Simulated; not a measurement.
# H6Sn2, r2SCAN: a self-consistent calculation at fixed positions

Program: an electronic-structure code (development build), plane waves with its own PAW datasets. The cell is a known structure type with other elements put in, at an estimated volume. It was generated, and needn't be a real material.

## Input

Lengths are in Å, energies in eV and positions fractional. Keys for the starting density, mixing and convergence are left out.

```yaml
crystal:
  lattice:
    - [4.834939, 0.0, 0.0]
    - [0.0, 3.87265, 0.0]
    - [0.0, 0.0, 4.200029]
  atoms:
    - { symbol: H, position: [0.0, 0.25, 0.6631] }
    - { symbol: H, position: [0.5, 0.25, 0.6631] }
    - { symbol: H, position: [0.5, 0.75, 0.3369] }
    - { symbol: H, position: [0.0, 0.75, 0.3369] }
    - { symbol: H, position: [0.25, 0.75, 0.8277] }
    - { symbol: H, position: [0.75, 0.25, 0.1723] }
    - { symbol: Sn, position: [0.25, 0.25, 0.1687] }
    - { symbol: Sn, position: [0.75, 0.75, 0.8313] }
kpoints:
  mp_grid: { grid: [4, 5, 4], shift: [0.0, 0.0, 0.0] }
magnetization:
  spin_polarized: false
scf:
  occupations: { method: fermi_dirac }
  lower_state_search: "off"
hamiltonian:
  pseudopotentials: { kind: paw }
  xc: r2scan
basis:
  ecutwfc: 500
```

## Result

- Free energy: -12166.0149 eV per cell, -1520.7519 eV per atom (its zero depends on the PAW datasets)
- Energy extrapolated to zero smearing: -12165.9710 eV per cell
- Valence electrons: 34
- k-points at the start of the run: 27
- Spin: not polarised

Electrons near each atom are the smooth valence density's integral over a sphere (radii in Å: H 0.66, Sn 1.40). The spheres may overlap, only waves up to 11 Å⁻¹ are summed, and the values aren't ionic charges.

| Atom | Electrons |
|---|---|
| H 1 | 0.57 |
| H 2 | 0.57 |
| H 3 | 0.57 |
| H 4 | 0.57 |
| H 5 | 0.57 |
| H 6 | 0.57 |
| Sn 7 | 11.96 |
| Sn 8 | 11.96 |

Long-wave Fourier components of the smooth valence density, as its integral over the cell times exp(-iG·r), in electrons:

| h k l | d, Å | Re | Im |
|---|---|---|---|
| 0 0 1 | 4.200 | 8.98 | 0.00 |
| 1 0 1 | 3.171 | -13.4 | 0.00 |
| 1 0 -1 | 3.171 | 13.4 | 0.00 |
| 1 1 0 | 3.023 | -14.8 | 0.00 |
| 1 -1 0 | 3.023 | 14.8 | 0.00 |
| 0 1 1 | 2.847 | -12.3 | 0.00 |
| 0 1 -1 | 2.847 | 12.3 | 0.00 |
| 1 1 1 | 2.453 | -5.98 | 0.00 |
| 1 1 -1 | 2.453 | -5.98 | 0.00 |
| 1 -1 1 | 2.453 | 5.98 | 0.00 |
| 1 -1 -1 | 2.453 | 5.98 | 0.00 |
| 2 0 0 | 2.417 | -12.1 | 0.00 |
| 0 0 2 | 2.100 | -7.22 | 0.00 |
| 2 0 1 | 2.095 | -6.84 | 0.00 |

This state isn't known to be the ground state.
